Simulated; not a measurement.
# In8Ni2La2, r2SCAN: a self-consistent calculation at fixed positions

Program: an electronic-structure code (development build), plane waves with its own PAW datasets. The cell is strained, with displaced atoms. It was generated, and needn't be a real material.

## Input

Lengths are in Å, energies in eV and positions fractional. Keys for the starting density, mixing and convergence are left out.

```yaml
crystal:
  lattice:
    - [4.426532, 0.019711, -0.028463]
    - [2.176115, -8.549845, 0.072222]
    - [0.045858, 0.073901, -7.190891]
  atoms:
    - { symbol: In, position: [0.491124, 0.999399, 0.008478] }
    - { symbol: In, position: [0.487124, 0.99888, 0.50482] }
    - { symbol: Ni, position: [0.780181, 0.458069, 0.742429] }
    - { symbol: Ni, position: [0.229538, 0.543028, 0.253703] }
    - { symbol: In, position: [0.311705, 0.384379, 0.963589] }
    - { symbol: In, position: [0.698833, 0.622808, 0.444116] }
    - { symbol: In, position: [0.689406, 0.62373, 0.04323] }
    - { symbol: In, position: [0.312974, 0.382558, 0.555142] }
    - { symbol: La, position: [0.124183, 0.755973, 0.743739] }
    - { symbol: La, position: [0.882546, 0.232749, 0.246277] }
    - { symbol: In, position: [0.896999, 0.157318, 0.753475] }
    - { symbol: In, position: [0.079928, 0.848317, 0.245424] }
kpoints:
  mp_grid: { grid: [4, 2, 3], shift: [0.5, 0.0, 0.0] }
magnetization:
  spin_polarized: false
scf:
  occupations: { method: fermi_dirac, width: 0.012 }
hamiltonian:
  pseudopotentials: { kind: paw }
  xc: r2scan
basis:
  ecutwfc: 500
```

## Result

- Free energy: -69120.1963 eV per cell, -5760.0164 eV per atom (its zero depends on the PAW datasets)
- Energy extrapolated to zero smearing: -69120.1949 eV per cell
- Valence electrons: 162
- k-points at the start of the run: 12
- Spin: not polarised

Electrons near each atom are the smooth valence density's integral over a sphere (radii in Å: In 1.40, Ni 1.38, La 1.40). The spheres may overlap, only waves up to 11 Å⁻¹ are summed, and the values aren't ionic charges.

| Atom | Electrons |
|---|---|
| In 1 | 11.46 |
| In 2 | 11.45 |
| Ni 3 | 17.75 |
| Ni 4 | 17.77 |
| In 5 | 11.60 |
| In 6 | 11.63 |
| In 7 | 11.60 |
| In 8 | 11.62 |
| La 9 | 8.19 |
| La 10 | 8.19 |
| In 11 | 11.51 |
| In 12 | 11.53 |

Long-wave Fourier components of the smooth valence density, as its integral over the cell times exp(-iG·r), in electrons:

| h k l | d, Å | Re | Im |
|---|---|---|---|
| 0 1 0 | 8.558 | -29.5 | 0.80 |
| 0 0 1 | 7.189 | -0.12 | -0.82 |
| 0 1 -1 | 5.561 | -18.7 | 0.66 |
| 0 1 1 | 5.451 | 20.6 | -1.25 |
| 1 0 0 | 4.294 | -3.01 | -0.22 |
| 0 2 0 | 4.279 | 29.3 | -0.75 |
| 1 1 0 | 4.276 | -3.21 | 0.17 |
| 1 0 1 | 3.715 | -22.5 | 0.01 |
| 0 2 -1 | 3.710 | 9.76 | 0.25 |
| 1 1 1 | 3.687 | 20.2 | 0.37 |
| 1 1 -1 | 3.664 | -19.2 | 0.32 |
| 1 0 -1 | 3.659 | 21.6 | -0.35 |
| 0 2 1 | 3.645 | -11.4 | -0.58 |
| 0 0 2 | 3.595 | -11.2 | -3.56 |

This state isn't known to be the ground state.
